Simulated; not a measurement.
# MnBi2Te4, a composed functional: a self-consistent calculation at fixed positions

Program: an electronic-structure code (development build), plane waves with its own PAW datasets. The cell is strained, with displaced atoms. It was generated, and needn't be a real material.

## Input

Lengths are in Å, energies in eV and positions fractional. Keys for the starting density, mixing and convergence are left out.

```yaml
crystal:
  lattice:
    - [2.18271, 3.783535, 0.001617]
    - [-2.175292, 3.779252, -0.001754]
    - [0.008135, -2.521179, 13.719632]
  atoms:
    - { symbol: Mn, position: [0.973099, 0.02878, 0.9967] }
    - { symbol: Bi, position: [0.446938, 0.398973, 0.280173] }
    - { symbol: Bi, position: [0.552162, 0.555132, 0.723642] }
    - { symbol: Te, position: [0.125493, 0.136636, 0.39629] }
    - { symbol: Te, position: [0.915782, 0.835984, 0.601072] }
    - { symbol: Te, position: [0.274874, 0.324372, 0.887775] }
    - { symbol: Te, position: [0.707504, 0.719186, 0.112452] }
kpoints:
  mp_grid: { grid: [5, 5, 2], shift: [0.0, 0.5, 0.0] }
magnetization:
  spin_polarized: false
scf:
  occupations: { method: fermi_dirac, width: 0.0129 }
  lower_state_search: "off"
hamiltonian:
  pseudopotentials: { kind: paw }
  xc:
    exchange: { pbe: { weight: 1.0, kappa: 1.074, mu: 0.27 } }
    correlation: pbe
basis:
  ecutwfc: 420
```

## Result

- Free energy: -57026.7654 eV per cell, -8146.6808 eV per atom (its zero depends on the PAW datasets)
- Energy extrapolated to zero smearing: -57026.7595 eV per cell
- Valence electrons: 109
- k-points at the start of the run: 26
- Spin: not polarised

Electrons near each atom are the smooth valence density's integral over a sphere (radii in Å: Mn 1.40, Bi 1.40, Te 1.40). The spheres may overlap, only waves up to 11 Å⁻¹ are summed, and the values aren't ionic charges.

| Atom | Electrons |
|---|---|
| Mn 1 | 13.98 |
| Bi 2 | 12.71 |
| Bi 3 | 12.71 |
| Te 4 | 14.10 |
| Te 5 | 14.09 |
| Te 6 | 14.05 |
| Te 7 | 14.03 |

Long-wave Fourier components of the smooth valence density, as its integral over the cell times exp(-iG·r), in electrons:

| h k l | d, Å | Re | Im |
|---|---|---|---|
| 0 0 1 | 13.720 | 8.43 | 0.14 |
| 0 0 2 | 6.860 | 2.11 | 1.25 |
| 0 0 3 | 4.573 | 19.4 | 0.64 |
| 1 1 -1 | 3.765 | 2.58 | -3.04 |
| 1 0 0 | 3.764 | 6.14 | -0.61 |
| 0 1 0 | 3.756 | 0.56 | -2.40 |
| 1 1 0 | 3.719 | 4.90 | 3.34 |
| 1 0 -1 | 3.716 | -2.53 | 1.68 |
| 0 1 -1 | 3.712 | 4.60 | 2.12 |
| 1 1 -2 | 3.549 | -8.32 | -1.20 |
| 1 0 1 | 3.549 | -2.83 | 5.34 |
| 0 1 1 | 3.541 | -6.95 | -5.56 |
| 1 1 1 | 3.436 | -10.8 | 3.70 |
| 1 0 -2 | 3.433 | -3.54 | 1.75 |

This state isn't known to be the ground state.
